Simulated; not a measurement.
# Pt4Sb4Ca4, PBE: a self-consistent calculation at fixed positions

Program: an electronic-structure code (development build), plane waves with its own PAW datasets. The cell is a known structure type with other elements put in, at an estimated volume. It was generated, and needn't be a real material.

## Input

Lengths are in Å, energies in eV and positions fractional. Keys for the starting density, mixing and convergence are left out.

```yaml
crystal:
  lattice:
    - [7.387924, 0.0, 0.0]
    - [0.0, 4.436814, 0.0]
    - [0.0, 0.0, 8.479876]
  atoms:
    - { symbol: Pt, position: [0.2702, 0.25, 0.3759] }
    - { symbol: Pt, position: [0.2298, 0.75, 0.8759] }
    - { symbol: Pt, position: [0.7702, 0.25, 0.1241] }
    - { symbol: Pt, position: [0.7298, 0.75, 0.6241] }
    - { symbol: Sb, position: [0.1484, 0.25, 0.065] }
    - { symbol: Sb, position: [0.3516, 0.75, 0.565] }
    - { symbol: Sb, position: [0.6484, 0.25, 0.435] }
    - { symbol: Sb, position: [0.8516, 0.75, 0.935] }
    - { symbol: Ca, position: [0.0291, 0.25, 0.6787] }
    - { symbol: Ca, position: [0.4709, 0.75, 0.1787] }
    - { symbol: Ca, position: [0.5291, 0.25, 0.8213] }
    - { symbol: Ca, position: [0.9709, 0.75, 0.3213] }
kpoints:
  mp_grid: { grid: [3, 4, 2], shift: [0.5, 0.5, 0.0] }
magnetization:
  spin_polarized: false
scf:
  occupations: { method: fermi_dirac, width: 0.1337 }
  lower_state_search: "off"
hamiltonian:
  pseudopotentials: { kind: paw }
  xc: pbe
basis:
  ecutwfc: 420
```

## Result

- Free energy: -83307.8113 eV per cell, -6942.3176 eV per atom (its zero depends on the PAW datasets)
- Energy extrapolated to zero smearing: -83307.6116 eV per cell
- Valence electrons: 172
- k-points at the start of the run: 8
- Spin: not polarised

Electrons near each atom are the smooth valence density's integral over a sphere (radii in Å: Pt 1.40, Sb 1.40, Ca 1.40). The spheres may overlap, only waves up to 11 Å⁻¹ are summed, and the values aren't ionic charges.

| Atom | Electrons |
|---|---|
| Pt 1 | 16.99 |
| Pt 2 | 16.99 |
| Pt 3 | 16.99 |
| Pt 4 | 16.99 |
| Sb 5 | 13.15 |
| Sb 6 | 13.15 |
| Sb 7 | 13.15 |
| Sb 8 | 13.15 |
| Ca 9 | 8.46 |
| Ca 10 | 8.46 |
| Ca 11 | 8.46 |
| Ca 12 | 8.46 |

Long-wave Fourier components of the smooth valence density, as its integral over the cell times exp(-iG·r), in electrons:

| h k l | d, Å | Re | Im |
|---|---|---|---|
| 1 0 1 | 5.570 | 19.1 | 0.00 |
| 1 0 -1 | 5.570 | 19.1 | 0.00 |
| 0 0 2 | 4.240 | 13.3 | 0.00 |
| 0 1 1 | 3.931 | -30.1 | 0.00 |
| 0 1 -1 | 3.931 | 30.1 | 0.00 |
| 2 0 0 | 3.694 | -37.4 | 0.00 |
| 1 0 2 | 3.677 | 23.0 | 0.00 |
| 1 0 -2 | 3.677 | -23.0 | 0.00 |
| 1 1 1 | 3.470 | 7.48 | 0.00 |
| 1 1 -1 | 3.470 | 7.48 | 0.00 |
| 1 -1 1 | 3.470 | -7.48 | 0.00 |
| 1 -1 -1 | 3.470 | -7.48 | 0.00 |
| 2 0 1 | 3.387 | 1.69 | 0.00 |
| 2 0 -1 | 3.387 | -1.69 | 0.00 |

This state isn't known to be the ground state.
